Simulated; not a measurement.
# Sr2Bi2P2, r2SCAN: a self-consistent calculation at fixed positions

Program: an electronic-structure code (development build), plane waves with its own PAW datasets. The cell is a known structure type with other elements put in, at an estimated volume. It was generated, and needn't be a real material.

## Input

Lengths are in Å, energies in eV and positions fractional. Keys for the starting density, mixing and convergence are left out.

```yaml
crystal:
  lattice:
    - [4.727569, 0.0, 0.0]
    - [-2.363784, 4.094196, 0.0]
    - [0.0, 0.0, 8.654509]
  atoms:
    - { symbol: Sr, position: [0.0, 0.0, 0.0] }
    - { symbol: Sr, position: [0.0, 0.0, 0.5] }
    - { symbol: Bi, position: [0.3333, 0.6667, 0.75] }
    - { symbol: Bi, position: [0.6666, 0.3333, 0.25] }
    - { symbol: P, position: [0.3333, 0.6667, 0.25] }
    - { symbol: P, position: [0.6666, 0.3333, 0.75] }
kpoints:
  mp_grid: { grid: [5, 5, 2], shift: [0.0, 0.0, 0.0] }
magnetization:
  spin_polarized: false
scf:
  occupations: { method: fermi_dirac }
  lower_state_search: "off"
hamiltonian:
  pseudopotentials: { kind: paw }
  xc: r2scan
basis:
  ecutwfc: 500
```

## Result

- Free energy: -33453.6506 eV per cell, -5575.6084 eV per atom (its zero depends on the PAW datasets)
- Energy extrapolated to zero smearing: -33453.6051 eV per cell
- Valence electrons: 60
- k-points at the start of the run: 18
- Spin: not polarised

Electrons near each atom are the smooth valence density's integral over a sphere (radii in Å: Sr 1.40, Bi 1.40, P 1.39). The spheres may overlap, only waves up to 11 Å⁻¹ are summed, and the values aren't ionic charges.

| Atom | Electrons |
|---|---|
| Sr 1 | 8.01 |
| Sr 2 | 8.01 |
| Bi 3 | 12.97 |
| Bi 4 | 12.97 |
| P 5 | 4.40 |
| P 6 | 4.40 |

Long-wave Fourier components of the smooth valence density, as its integral over the cell times exp(-iG·r), in electrons:

| h k l | d, Å | Re | Im |
|---|---|---|---|
| 0 0 2 | 4.327 | -14.6 | 0.00 |
| 0 1 0 | 4.094 | -1.03 | 0.00 |
| 1 0 0 | 4.094 | -1.04 | 0.00 |
| 1 -1 0 | 4.094 | -1.04 | 0.00 |
| 0 1 1 | 3.701 | -12.2 | 0.00 |
| 0 1 -1 | 3.701 | 12.2 | 0.00 |
| 1 0 1 | 3.701 | 12.1 | 0.00 |
| 1 0 -1 | 3.701 | -12.1 | 0.00 |
| 1 -1 1 | 3.701 | -12.1 | 0.00 |
| 1 -1 -1 | 3.701 | 12.1 | 0.00 |
| 0 1 2 | 2.974 | 18.6 | 0.00 |
| 0 1 -2 | 2.974 | 18.6 | 0.00 |
| 1 0 2 | 2.974 | 18.6 | 0.00 |
| 1 0 -2 | 2.974 | 18.6 | 0.00 |

This state isn't known to be the ground state.
